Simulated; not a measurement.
# Tl3Se3P, r2SCAN: a self-consistent calculation at fixed positions

Program: an electronic-structure code (development build), plane waves with its own PAW datasets. The cell is a known structure type with other elements put in, then strained and with its atoms displaced. It was generated, and needn't be a real material.

## Input

Lengths are in Å, energies in eV and positions fractional. Keys for the starting density, mixing and convergence are left out.

```yaml
crystal:
  lattice:
    - [4.94103, 2.798162, 2.349883]
    - [-4.88721, 2.778044, 2.261804]
    - [0.009487, -5.672386, 2.421721]
  atoms:
    - { symbol: Tl, position: [0.213687, 0.17935, 0.615568] }
    - { symbol: Tl, position: [0.574508, 0.246707, 0.203868] }
    - { symbol: Tl, position: [0.193583, 0.599201, 0.241938] }
    - { symbol: Se, position: [0.671238, 0.658472, 0.052916] }
    - { symbol: Se, position: [0.063309, 0.687351, 0.706438] }
    - { symbol: Se, position: [0.670788, 0.033438, 0.662068] }
    - { symbol: P, position: [0.710299, 0.740645, 0.765334] }
kpoints:
  mp_grid: { grid: [4, 4, 4], shift: [0.0, 0.0, 0.0] }
magnetization:
  spin_polarized: false
scf:
  occupations: { method: fermi_dirac, width: 0.021 }
  lower_state_search: "off"
hamiltonian:
  pseudopotentials: { kind: paw }
  xc: r2scan
basis:
  ecutwfc: 500
```

## Result

- Free energy: -51570.1567 eV per cell, -7367.1652 eV per atom (its zero depends on the PAW datasets)
- Energy extrapolated to zero smearing: -51570.1565 eV per cell
- Valence electrons: 92
- k-points at the start of the run: 36
- Spin: not polarised

Electrons near each atom are the smooth valence density's integral over a sphere (radii in Å: Tl 1.40, Se 1.40, P 1.39). The spheres may overlap, only waves up to 11 Å⁻¹ are summed, and the values aren't ionic charges.

| Atom | Electrons |
|---|---|
| Tl 1 | 11.20 |
| Tl 2 | 11.18 |
| Tl 3 | 11.19 |
| Se 4 | 15.32 |
| Se 5 | 14.98 |
| Se 6 | 15.20 |
| P 7 | 5.13 |

Long-wave Fourier components of the smooth valence density, as its integral over the cell times exp(-iG·r), in electrons:

| h k l | d, Å | Re | Im |
|---|---|---|---|
| 0 0 1 | 5.481 | -1.90 | 11.1 |
| 1 0 0 | 5.426 | -4.60 | 7.50 |
| 0 1 0 | 5.336 | -3.29 | 11.7 |
| 1 -1 0 | 4.913 | -4.93 | -5.02 |
| 1 0 -1 | 4.900 | -7.24 | 0.41 |
| 0 1 -1 | 4.881 | -9.11 | -5.79 |
| 1 -1 1 | 3.679 | 9.01 | -4.70 |
| 1 -1 -1 | 3.639 | 12.1 | -3.15 |
| 1 1 -1 | 3.581 | 7.86 | -0.22 |
| 1 0 1 | 3.282 | -10.1 | 23.5 |
| 0 1 1 | 3.247 | -18.4 | 26.0 |
| 1 1 0 | 3.215 | -11.1 | 20.9 |
| 0 1 -2 | 2.944 | 0.79 | 5.20 |
| 2 -1 0 | 2.941 | -11.8 | 0.93 |

This state isn't known to be the ground state.
